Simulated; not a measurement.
# K, B3LYP: a self-consistent calculation at fixed positions

Program: an electronic-structure code (development build), plane waves with its own PAW datasets. The system is an isolated atom, molecule or cluster in a periodic box.

## Input

Lengths are in Å, energies in eV and positions fractional. Keys for the starting density, mixing and convergence are left out.

```yaml
crystal:
  lattice:
    - [9.242992, 0.0, 0.0]
    - [0.0, 9.154363, 0.0]
    - [0.0, 0.0, 9.432106]
  atoms:
    - { symbol: K, position: [0.5, 0.5, 0.5], spin: 1.0 }
kpoints:
  mp_grid: { grid: [1, 1, 1], shift: [0, 0, 0] }
magnetization:
  spin_polarized: true
scf:
  occupations: { method: fermi_dirac }
hamiltonian:
  pseudopotentials: { kind: paw }
  xc: b3lyp
basis:
  ecutwfc: 420
```

## Result

- Free energy: -1543.3554 eV per cell, -1543.3554 eV per atom (its zero depends on the PAW datasets)
- Energy extrapolated to zero smearing: -1543.3539 eV per cell
- Valence electrons: 9
- k-points at the start of the run: 1
- Spin: collinear
- Total spin moment of the cell: about 1.0 μB

Electrons near each atom are the smooth valence density's integral over a sphere (radii in Å: K 1.40). The spheres may overlap, only waves up to 11 Å⁻¹ are summed, and the values aren't ionic charges. The spin moments are the program's own, from other spheres that don't overlap.

| Atom | Electrons | Spin moment, μB |
|---|---|---|
| K 1 | 7.78 | 0.88 |

Long-wave Fourier components of the smooth valence density, as its integral over the cell times exp(-iG·r), in electrons:

| h k l | d, Å | Re | Im |
|---|---|---|---|
| 0 0 1 | 9.432 | -8.16 | 0.00 |
| 1 0 0 | 9.243 | -8.12 | 0.00 |
| 0 1 0 | 9.154 | -8.11 | 0.00 |
| 1 0 1 | 6.602 | 7.53 | 0.00 |
| 1 0 -1 | 6.602 | 7.53 | 0.00 |
| 0 1 1 | 6.569 | 7.52 | 0.00 |
| 0 1 -1 | 6.569 | 7.52 | 0.00 |
| 1 1 0 | 6.504 | 7.50 | 0.00 |
| 1 -1 0 | 6.504 | 7.50 | 0.00 |
| 1 1 1 | 5.354 | -7.04 | 0.00 |
| 1 1 -1 | 5.354 | -7.04 | 0.00 |
| 1 -1 1 | 5.354 | -7.04 | 0.00 |
| 1 -1 -1 | 5.354 | -7.04 | 0.00 |
| 0 0 2 | 4.716 | 6.71 | 0.00 |

This state isn't known to be the ground state.
